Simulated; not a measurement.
# ReF6Hg2, a composed functional: a self-consistent calculation at fixed positions

Program: an electronic-structure code (development build), plane waves with its own PAW datasets. The cell is a known structure type with other elements put in, at an estimated volume. It was generated, and needn't be a real material.

## Input

Lengths are in Å, energies in eV and positions fractional. Keys for the starting density, mixing and convergence are left out.

```yaml
crystal:
  lattice:
    - [2.760045, 4.780535, 0.0]
    - [-2.760045, 4.780535, 0.0]
    - [0.0, 0.0, 4.345715]
  atoms:
    - { symbol: Re, position: [0.0, 0.0, 0.0] }
    - { symbol: F, position: [0.3151, 0.8425, 0.2231] }
    - { symbol: F, position: [0.8424, 0.3151, 0.2231] }
    - { symbol: F, position: [0.8425, 0.8424, 0.2231] }
    - { symbol: F, position: [0.1576, 0.1575, 0.7769] }
    - { symbol: F, position: [0.1575, 0.6849, 0.7769] }
    - { symbol: F, position: [0.6849, 0.1576, 0.7769] }
    - { symbol: Hg, position: [0.3333, 0.3334, 0.2971] }
    - { symbol: Hg, position: [0.6667, 0.6666, 0.7029] }
kpoints:
  mp_grid: { grid: [4, 4, 4], shift: [0.0, 0.0, 0.0] }
magnetization:
  spin_polarized: false
scf:
  occupations: { method: fermi_dirac }
  lower_state_search: "off"
hamiltonian:
  pseudopotentials: { kind: paw }
  xc: { exchange: { rpw86: 0.36, pbe: 0.64 }, correlation: pbe }
basis:
  ecutwfc: 420
```

## Result

- Free energy: -43439.3352 eV per cell, -4826.5928 eV per atom (its zero depends on the PAW datasets)
- Energy extrapolated to zero smearing: -43439.2251 eV per cell
- Valence electrons: 97
- k-points at the start of the run: 24
- Spin: not polarised

Electrons near each atom are the smooth valence density's integral over a sphere (radii in Å: Re 1.40, F 0.96, Hg 1.40). The spheres may overlap, only waves up to 11 Å⁻¹ are summed, and the values aren't ionic charges.

| Atom | Electrons |
|---|---|
| Re 1 | 16.08 |
| F 2 | 6.81 |
| F 3 | 6.81 |
| F 4 | 6.81 |
| F 5 | 6.81 |
| F 6 | 6.81 |
| F 7 | 6.81 |
| Hg 8 | 18.56 |
| Hg 9 | 18.56 |

Long-wave Fourier components of the smooth valence density, as its integral over the cell times exp(-iG·r), in electrons:

| h k l | d, Å | Re | Im |
|---|---|---|---|
| 0 1 0 | 4.780 | 3.62 | 0.00 |
| 1 0 0 | 4.780 | 3.64 | 0.00 |
| 1 1 0 | 4.780 | 3.64 | 0.00 |
| 0 0 1 | 4.346 | 7.72 | 0.00 |
| 0 1 1 | 3.216 | 0.05 | 0.00 |
| 0 1 -1 | 3.216 | 27.4 | 0.00 |
| 1 0 1 | 3.216 | 0.04 | 0.00 |
| 1 0 -1 | 3.216 | 27.4 | 0.00 |
| 1 1 1 | 3.216 | 27.4 | 0.00 |
| 1 1 -1 | 3.216 | 0.04 | 0.00 |
| 1 2 0 | 2.760 | 20.7 | -0.01 |
| 1 -1 0 | 2.760 | 20.7 | -0.01 |
| 2 1 0 | 2.760 | 20.7 | 0.01 |
| 0 2 0 | 2.390 | -17.6 | 0.00 |

This state isn't known to be the ground state.
